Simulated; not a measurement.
# NbF6LiEu, PBE +U: a self-consistent calculation at fixed positions

Program: an electronic-structure code (development build), plane waves with its own PAW datasets. The cell is a crystal's, with a point defect. It was generated, and needn't be a real material.

## Input

Lengths are in Å, energies in eV and positions fractional. Keys for the starting density, mixing and convergence are left out.

```yaml
crystal:
  lattice:
    - [2.729286, 4.675638, 0.062229]
    - [-2.650552, 4.630181, 0.018942]
    - [0.040268, 0.043596, 4.901039]
  atoms:
    - { symbol: Nb, position: [0.047178, 0.987266, 0.018184] }
    - { symbol: F, position: [0.307909, 0.619145, 0.23967] }
    - { symbol: F, position: [0.037507, 0.330039, 0.301745] }
    - { symbol: F, position: [0.654244, 0.012249, 0.291193] }
    - { symbol: F, position: [0.984023, 0.638987, 0.730043] }
    - { symbol: F, position: [0.627806, 0.377905, 0.767602] }
    - { symbol: F, position: [0.355214, 0.001575, 0.750699] }
    - { symbol: Li, position: [0.361778, 0.323502, 0.512081] }
    - { symbol: Eu, position: [0.661218, 0.656433, 0.531997] }
kpoints:
  mp_grid: { grid: [4, 4, 4], shift: [0.5, 0.0, 0.5] }
magnetization:
  spin_polarized: true
scf:
  occupations: { method: gaussian, width: 0.1346 }
hamiltonian:
  pseudopotentials: { kind: paw }
  xc: pbe
  hubbard:
    projectors: all-electron-ortho-atomic
    sites:
      - { species: Eu, l: f, u_eff: 2.77 }
      - { species: Nb, l: d, u_eff: 3.21 }
    double_counting: amf
basis:
  ecutwfc: 420
```

## Result

- Free energy: -18383.1310 eV per cell, -2042.5701 eV per atom (its zero depends on the PAW datasets)
- Energy extrapolated to zero smearing: -18383.1310 eV per cell
- Valence electrons: 75
- k-points at the start of the run: 32
- Spin: collinear
- Total spin moment of the cell: about 5.0 μB

Electrons near each atom are the smooth valence density's integral over a sphere (radii in Å: Nb 1.40, F 0.96, Li 1.40, Eu 1.40). The spheres may overlap, only waves up to 11 Å⁻¹ are summed, and the values aren't ionic charges. The spin moments are the program's own, from other spheres that don't overlap.

| Atom | Electrons | Spin moment, μB |
|---|---|---|
| Nb 1 | 11.17 | -0.46 |
| F 2 | 6.74 | -0.02 |
| F 3 | 6.74 | -0.01 |
| F 4 | 6.73 | 0.00 |
| F 5 | 6.78 | 0.00 |
| F 6 | 6.79 | 0.00 |
| F 7 | 6.80 | -0.01 |
| Li 8 | 3.46 | 0.00 |
| Eu 9 | 15.33 | 5.59 |

Long-wave Fourier components of the smooth valence density, as its integral over the cell times exp(-iG·r), in electrons:

| h k l | d, Å | Re | Im |
|---|---|---|---|
| 0 0 1 | 4.900 | -8.78 | 2.02 |
| 1 0 0 | 4.691 | -0.82 | 4.32 |
| 1 1 0 | 4.652 | -0.86 | -8.67 |
| 0 1 0 | 4.623 | -2.32 | 7.97 |
| 1 0 1 | 3.428 | 7.58 | -14.5 |
| 1 1 1 | 3.403 | 21.7 | 3.38 |
| 0 1 -1 | 3.371 | 16.6 | -2.44 |
| 0 1 1 | 3.354 | 10.0 | -8.11 |
| 1 0 -1 | 3.350 | 15.7 | -6.31 |
| 1 1 -1 | 3.345 | 10.2 | 8.11 |
| 2 1 0 | 2.706 | 0.82 | -3.01 |
| 1 -1 0 | 2.689 | 3.43 | -2.64 |
| 1 2 0 | 2.667 | 0.00 | -1.06 |
| 0 0 2 | 2.450 | -12.9 | 0.07 |

This state isn't known to be the ground state.
